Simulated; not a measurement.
# Au4B6, r2SCAN: a self-consistent calculation at fixed positions

Program: an electronic-structure code (development build), plane waves with its own PAW datasets. The cell is a known structure type with other elements put in, at an estimated volume. It was generated, and needn't be a real material.

## Input

Lengths are in Å, energies in eV and positions fractional. Keys for the starting density, mixing and convergence are left out.

```yaml
crystal:
  lattice:
    - [1.548273, 2.681688, 0.0]
    - [-1.548273, 2.681688, 0.0]
    - [0.0, 0.0, 13.656846]
  atoms:
    - { symbol: Au, position: [0.3333, 0.3334, 0.13985] }
    - { symbol: Au, position: [0.6666, 0.6667, 0.63985] }
    - { symbol: Au, position: [0.3333, 0.3334, 0.36015] }
    - { symbol: Au, position: [0.6667, 0.6667, 0.86015] }
    - { symbol: B, position: [0.3333, 0.3334, 0.9722] }
    - { symbol: B, position: [0.6666, 0.6667, 0.4722] }
    - { symbol: B, position: [0.3333, 0.3334, 0.5278] }
    - { symbol: B, position: [0.6667, 0.6667, 0.0278] }
    - { symbol: B, position: [0.3333, 0.3334, 0.75] }
    - { symbol: B, position: [0.6666, 0.6667, 0.25] }
kpoints:
  mp_grid: { grid: [7, 7, 2], shift: [0.0, 0.0, 0.5] }
magnetization:
  spin_polarized: false
scf:
  occupations: { method: fermi_dirac, width: 0.0763 }
  lower_state_search: "off"
hamiltonian:
  pseudopotentials: { kind: paw }
  xc: r2scan
basis:
  ecutwfc: 500
```

## Result

- Free energy: -53583.9533 eV per cell, -5358.3953 eV per atom (its zero depends on the PAW datasets)
- Energy extrapolated to zero smearing: -53583.9282 eV per cell
- Valence electrons: 94
- k-points at the start of the run: 49
- Spin: not polarised

Electrons near each atom are the smooth valence density's integral over a sphere (radii in Å: Au 1.40, B 1.15). The spheres may overlap, only waves up to 11 Å⁻¹ are summed, and the values aren't ionic charges.

| Atom | Electrons |
|---|---|
| Au 1 | 18.17 |
| Au 2 | 18.17 |
| Au 3 | 18.17 |
| Au 4 | 18.17 |
| B 5 | 2.93 |
| B 6 | 2.93 |
| B 7 | 2.93 |
| B 8 | 2.93 |
| B 9 | 2.65 |
| B 10 | 2.65 |

Long-wave Fourier components of the smooth valence density, as its integral over the cell times exp(-iG·r), in electrons:

| h k l | d, Å | Re | Im |
|---|---|---|---|
| 0 0 2 | 6.828 | -8.16 | 0.00 |
| 0 0 4 | 3.414 | -40.0 | 0.00 |
| 1 1 0 | 2.682 | -24.1 | 0.00 |
| 0 1 0 | 2.682 | -24.1 | 0.01 |
| 1 0 0 | 2.682 | -24.1 | 0.00 |
| 1 1 1 | 2.631 | 25.0 | 0.00 |
| 1 1 -1 | 2.631 | -25.0 | 0.01 |
| 0 1 1 | 2.631 | -25.0 | 0.01 |
| 0 1 -1 | 2.631 | 25.0 | -0.01 |
| 1 0 1 | 2.631 | -25.0 | 0.00 |
| 1 0 -1 | 2.631 | 25.0 | 0.01 |
| 1 1 2 | 2.496 | 2.74 | -0.01 |
| 1 1 -2 | 2.496 | 2.75 | 0.00 |
| 0 1 2 | 2.496 | 2.75 | 0.00 |

This state isn't known to be the ground state.
